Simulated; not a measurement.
# Mg4Cd2S4, PBE: a self-consistent calculation at fixed positions

Program: an electronic-structure code (development build), plane waves with its own PAW datasets. The cell is a known structure type with other elements put in, at an estimated volume. It was generated, and needn't be a real material.

## Input

Lengths are in Å, energies in eV and positions fractional. Keys for the starting density, mixing and convergence are left out.

```yaml
crystal:
  lattice:
    - [4.032156, 0.0, 0.0]
    - [2.016078, -7.641051, 0.0]
    - [0.0, 0.0, -7.070541]
  atoms:
    - { symbol: Mg, position: [0.29573, 0.40854, 0.3946] }
    - { symbol: Mg, position: [0.70427, 0.59146, 0.8946] }
    - { symbol: Mg, position: [0.46203, 0.07594, 0.72941] }
    - { symbol: Mg, position: [0.53797, 0.92406, 0.22941] }
    - { symbol: Cd, position: [0.09416, 0.81168, 0.58027] }
    - { symbol: Cd, position: [0.90584, 0.18832, 0.08027] }
    - { symbol: S, position: [0.06019, 0.87962, 0.92981] }
    - { symbol: S, position: [0.93981, 0.12038, 0.42981] }
    - { symbol: S, position: [0.329, 0.342, 0.99993] }
    - { symbol: S, position: [0.671, 0.658, 0.49993] }
kpoints:
  mp_grid: { grid: [5, 3, 3], shift: [0.5, 0.0, 0.5] }
magnetization:
  spin_polarized: false
scf:
  occupations: { method: cold, width: 0.1021 }
  lower_state_search: "off"
hamiltonian:
  pseudopotentials: { kind: paw }
  xc: pbe
basis:
  ecutwfc: 420
```

## Result

- Free energy: -27814.9981 eV per cell, -2781.4998 eV per atom (its zero depends on the PAW datasets)
- Energy extrapolated to zero smearing: -27814.9987 eV per cell
- Valence electrons: 104
- k-points at the start of the run: 16
- Spin: not polarised

Electrons near each atom are the smooth valence density's integral over a sphere (radii in Å: Mg 1.40, Cd 1.40, S 1.32). The spheres may overlap, only waves up to 11 Å⁻¹ are summed, and the values aren't ionic charges.

| Atom | Electrons |
|---|---|
| Mg 1 | 8.73 |
| Mg 2 | 8.73 |
| Mg 3 | 8.79 |
| Mg 4 | 8.79 |
| Cd 5 | 19.00 |
| Cd 6 | 19.00 |
| S 7 | 5.31 |
| S 8 | 5.31 |
| S 9 | 5.41 |
| S 10 | 5.41 |

Long-wave Fourier components of the smooth valence density, as its integral over the cell times exp(-iG·r), in electrons:

| h k l | d, Å | Re | Im |
|---|---|---|---|
| 0 1 0 | 7.641 | 16.9 | 0.00 |
| 0 1 1 | 5.190 | -16.0 | -21.4 |
| 0 1 -1 | 5.190 | 16.0 | -21.4 |
| 1 0 0 | 3.899 | 9.44 | 0.00 |
| 1 1 0 | 3.899 | 9.44 | 0.00 |
| 0 2 0 | 3.821 | -9.16 | 0.00 |
| 0 0 2 | 3.535 | 15.9 | -9.21 |
| 1 0 1 | 3.414 | 3.58 | 18.1 |
| 1 0 -1 | 3.414 | -3.58 | 18.1 |
| 1 1 1 | 3.414 | -3.57 | -18.1 |
| 1 1 -1 | 3.414 | 3.57 | -18.1 |
| 0 2 1 | 3.361 | 7.71 | -15.4 |
| 0 2 -1 | 3.361 | -7.71 | -15.4 |
| 0 1 2 | 3.208 | -10.3 | -20.7 |

This state isn't known to be the ground state.
